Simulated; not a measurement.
# O2Ba, PBE: a self-consistent calculation at fixed positions

Program: an electronic-structure code (development build), plane waves with its own PAW datasets. The cell is a known structure type with other elements put in, then strained and with its atoms displaced. It was generated, and needn't be a real material.

## Input

Lengths are in Å, energies in eV and positions fractional. Keys for the starting density, mixing and convergence are left out.

```yaml
crystal:
  lattice:
    - [-2.978339, 2.869577, -0.019174]
    - [3.045557, 0.044698, 3.245891]
    - [2.864653, 2.755891, 0.192094]
  atoms:
    - { symbol: O, position: [0.085262, 0.188693, 0.908978] }
    - { symbol: O, position: [0.905247, 0.80596, 0.089822] }
    - { symbol: Ba, position: [0.493902, 0.003252, 0.495939] }
kpoints:
  mp_grid: { grid: [5, 6, 6], shift: [0.5, 0.5, 0.0] }
magnetization:
  spin_polarized: false
scf:
  occupations: { method: fermi_dirac }
  lower_state_search: "off"
hamiltonian:
  pseudopotentials: { kind: paw }
  xc: pbe
basis:
  ecutwfc: 420
```

## Result

- Free energy: -7083.5141 eV per cell, -2361.1714 eV per atom (its zero depends on the PAW datasets)
- Energy extrapolated to zero smearing: -7083.5135 eV per cell
- Valence electrons: 22
- k-points at the start of the run: 90
- Spin: not polarised

Electrons near each atom are the smooth valence density's integral over a sphere (radii in Å: O 0.95, Ba 1.40). The spheres may overlap, only waves up to 11 Å⁻¹ are summed, and the values aren't ionic charges.

| Atom | Electrons |
|---|---|
| O 1 | 6.20 |
| O 2 | 6.21 |
| Ba 3 | 7.41 |

Long-wave Fourier components of the smooth valence density, as the integral over the cell of the density times exp(-iG·r), in electrons:

| h k l | d, Å | Re | Im |
|---|---|---|---|
| 0 1 1 | 3.505 | 3.26 | 0.14 |
| 1 -1 0 | 3.460 | 3.30 | -0.16 |
| 1 0 0 | 3.438 | 3.71 | 0.07 |
| 0 0 1 | 3.205 | 3.82 | -0.07 |
| 0 1 0 | 3.129 | 6.53 | -0.03 |
| 1 -1 -1 | 2.913 | 11.9 | 0.19 |
| 1 0 1 | 2.807 | 11.5 | 0.48 |
| 1 -2 -1 | 2.220 | 3.32 | 0.07 |
| 1 1 1 | 2.160 | 3.59 | 0.17 |
| 2 -1 0 | 2.066 | 7.11 | 0.36 |
| 1 0 -1 | 2.054 | 3.61 | 0.08 |
| 1 -1 1 | 2.025 | 3.06 | 0.12 |
| 0 1 2 | 1.979 | 6.51 | 0.16 |
| 0 2 1 | 1.925 | -2.82 | -0.07 |

This state isn't known to be the ground state.
